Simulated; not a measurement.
# Pu2Pt6, PBE +U: a self-consistent calculation at fixed positions

Program: an electronic-structure code (development build), plane waves with its own PAW datasets. The cell matches entry 1538579 of the Crystallography Open Database, at 1.023 times its volume per atom.

## Input

Lengths are in Å, energies in eV and positions fractional. Keys for the starting density, mixing and convergence are left out.

```yaml
crystal:
  lattice:
    - [4.13855712, 4.13855712, 0.0]
    - [4.13855712, -4.13855712, 0.0]
    - [0.0, 0.0, 4.13855712]
  atoms:
    - { symbol: Pu, position: [0.0, 0.0, 0.0], spin: 5.0 }
    - { symbol: Pu, position: [0.5, 0.5, 0.0], spin: -5.0 }
    - { symbol: Pt, position: [0.25, 0.75, 0.5], spin: 0.0 }
    - { symbol: Pt, position: [0.75, 0.25, 0.5], spin: 0.0 }
    - { symbol: Pt, position: [0.25, 0.25, 0.5], spin: 0.0 }
    - { symbol: Pt, position: [0.75, 0.75, 0.5], spin: 0.0 }
    - { symbol: Pt, position: [0.0, 0.5, 0.0], spin: 0.0 }
    - { symbol: Pt, position: [0.5, 0.0, 0.0], spin: 0.0 }
kpoints:
  mp_grid: { grid: [3, 3, 4], shift: [0.5, 0.5, 0.5] }
magnetization:
  spin_polarized: true
scf:
  occupations: { method: gaussian, width: 0.0961 }
hamiltonian:
  pseudopotentials: { kind: paw }
  xc: pbe
  hubbard:
    projectors: all-electron-ortho-atomic
    sites: [{ species: Pu, l: f, u_eff: 6.39 }]
basis:
  ecutwfc: 420
```

## Result

- Free energy: -105284.2980 eV per cell, -13160.5372 eV per atom (its zero depends on the PAW datasets)
- Energy extrapolated to zero smearing: -105284.2769 eV per cell
- Valence electrons: 140
- k-points at the start of the run: 18 (the crystal's symmetry wasn't imposed)
- Spin: collinear
- Total spin moment of the cell: about 0.0 μB

Electrons near each atom are the smooth valence density's integral over a sphere (radii in Å: Pu 1.40, Pt 1.40). The spheres may overlap, only waves up to 11 Å⁻¹ are summed, and the values aren't ionic charges. The spin moments are the program's own, from other spheres that don't overlap.

| Atom | Electrons | Spin moment, μB |
|---|---|---|
| Pu 1 | 13.45 | 4.74 |
| Pu 2 | 13.45 | -4.74 |
| Pt 3 | 17.02 | 0.00 |
| Pt 4 | 17.02 | 0.00 |
| Pt 5 | 17.02 | 0.00 |
| Pt 6 | 17.02 | 0.00 |
| Pt 7 | 17.02 | 0.00 |
| Pt 8 | 17.02 | 0.00 |

Long-wave Fourier components of the smooth valence density, as the integral over the cell of the density times exp(-iG·r), in electrons:

| h k l | d, Å | Re | Im |
|---|---|---|---|
| 0 0 1 | 4.139 | -6.57 | 0.00 |
| 1 1 0 | 4.139 | -6.55 | 0.00 |
| 1 -1 0 | 4.139 | -6.55 | 0.00 |
| 0 2 0 | 2.926 | -6.81 | 0.00 |
| 1 1 1 | 2.926 | -6.81 | 0.00 |
| 1 1 -1 | 2.926 | -6.81 | 0.00 |
| 1 -1 1 | 2.926 | -6.81 | 0.00 |
| 1 -1 -1 | 2.926 | -6.81 | 0.00 |
| 2 0 0 | 2.926 | -6.83 | 0.00 |
| 0 2 1 | 2.389 | 60.6 | 0.00 |
| 0 2 -1 | 2.389 | 60.6 | 0.00 |
| 2 0 1 | 2.389 | 60.6 | 0.00 |
| 2 0 -1 | 2.389 | 60.6 | 0.00 |
| 2 1 1 | 2.212 | 0.04 | 0.00 |

This state isn't known to be the ground state. An open f shell has many self-consistent states, and a run often ends in a higher one.
